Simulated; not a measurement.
# Ag2Cd4As2Se8, a composed functional: a self-consistent calculation at fixed positions

Program: an electronic-structure code (development build), plane waves with its own PAW datasets. The cell is a slab in vacuum. It was generated, and needn't be a real material.

## Input

Lengths are in Å, energies in eV and positions fractional. Keys for the starting density, mixing and convergence are left out.

```yaml
crystal:
  lattice:
    - [6.683635, 0.0, 0.0]
    - [0.009659, 8.243689, 0.0]
    - [0.0, 0.0, 18.107312]
  atoms:
    - { symbol: Ag, position: [0.510219, 0.994446, 0.138091] }
    - { symbol: Ag, position: [0.034116, 0.507091, 0.25397] }
    - { symbol: Cd, position: [0.500944, 0.254777, 0.333798] }
    - { symbol: Cd, position: [0.026499, 0.272718, 0.079997] }
    - { symbol: Cd, position: [0.52439, 0.723025, 0.319315] }
    - { symbol: Cd, position: [0.999681, 0.77029, 0.076154] }
    - { symbol: As, position: [0.543886, 0.514147, 0.114047] }
    - { symbol: As, position: [0.013138, 0.037409, 0.267989] }
    - { symbol: Se, position: [0.386671, 0.262236, 0.07798] }
    - { symbol: Se, position: [0.894621, 0.257729, 0.303531] }
    - { symbol: Se, position: [0.416661, 0.719552, 0.053353] }
    - { symbol: Se, position: [0.882803, 0.786968, 0.33161] }
    - { symbol: Se, position: [0.347138, 0.006892, 0.247732] }
    - { symbol: Se, position: [0.855714, 0.494381, 0.121712] }
    - { symbol: Se, position: [0.415106, 0.499465, 0.25224] }
    - { symbol: Se, position: [0.904777, 0.984615, 0.127457] }
kpoints:
  mp_grid: { grid: [3, 3, 1], shift: [0.5, 0.0, 0.0] }
magnetization:
  spin_polarized: false
scf:
  occupations: { method: cold, width: 0.1376 }
  lower_state_search: "off"
hamiltonian:
  pseudopotentials: { kind: paw }
  xc: { exchange: { pbe: 0.61, rpbe: 0.39 }, correlation: pbesol }
basis:
  ecutwfc: 420
```

## Result

- Free energy: -101819.2268 eV per cell, -6363.7017 eV per atom (its zero depends on the PAW datasets)
- Energy extrapolated to zero smearing: -101819.2342 eV per cell
- Valence electrons: 276
- k-points at the start of the run: 5
- Spin: not polarised

Electrons near each atom are the smooth valence density's integral over a sphere (radii in Å: Ag 1.40, Cd 1.40, As 1.40, Se 1.40). The spheres may overlap, only waves up to 11 Å⁻¹ are summed, and the values aren't ionic charges.

| Atom | Electrons |
|---|---|
| Ag 1 | 18.21 |
| Ag 2 | 18.10 |
| Cd 3 | 18.67 |
| Cd 4 | 18.96 |
| Cd 5 | 18.85 |
| Cd 6 | 19.07 |
| As 7 | 14.59 |
| As 8 | 14.46 |
| Se 9 | 15.16 |
| Se 10 | 15.41 |
| Se 11 | 15.15 |
| Se 12 | 15.01 |
| Se 13 | 15.34 |
| Se 14 | 15.59 |
| Se 15 | 15.22 |
| Se 16 | 15.50 |

Long-wave Fourier components of the smooth valence density, as its integral over the cell times exp(-iG·r), in electrons:

| h k l | d, Å | Re | Im |
|---|---|---|---|
| 0 0 1 | 18.107 | 76.0 | -206 |
| 0 0 2 | 9.054 | -63.1 | -58.2 |
| 0 1 0 | 8.244 | -5.61 | -1.14 |
| 0 1 1 | 7.503 | -8.25 | 4.73 |
| 0 1 -1 | 7.503 | 0.85 | 0.42 |
| 1 0 0 | 6.684 | -1.26 | 2.14 |
| 1 0 1 | 6.270 | 13.4 | -7.91 |
| 1 0 -1 | 6.270 | 4.95 | -10.7 |
| 0 1 2 | 6.095 | -4.35 | 8.26 |
| 0 1 -2 | 6.095 | -1.64 | 8.18 |
| 0 0 3 | 6.036 | 37.9 | -31.2 |
| 1 0 2 | 5.377 | -4.59 | -14.4 |
| 1 0 -2 | 5.377 | 7.96 | 10.7 |
| 1 1 0 | 5.195 | -2.21 | -7.63 |

This state isn't known to be the ground state.
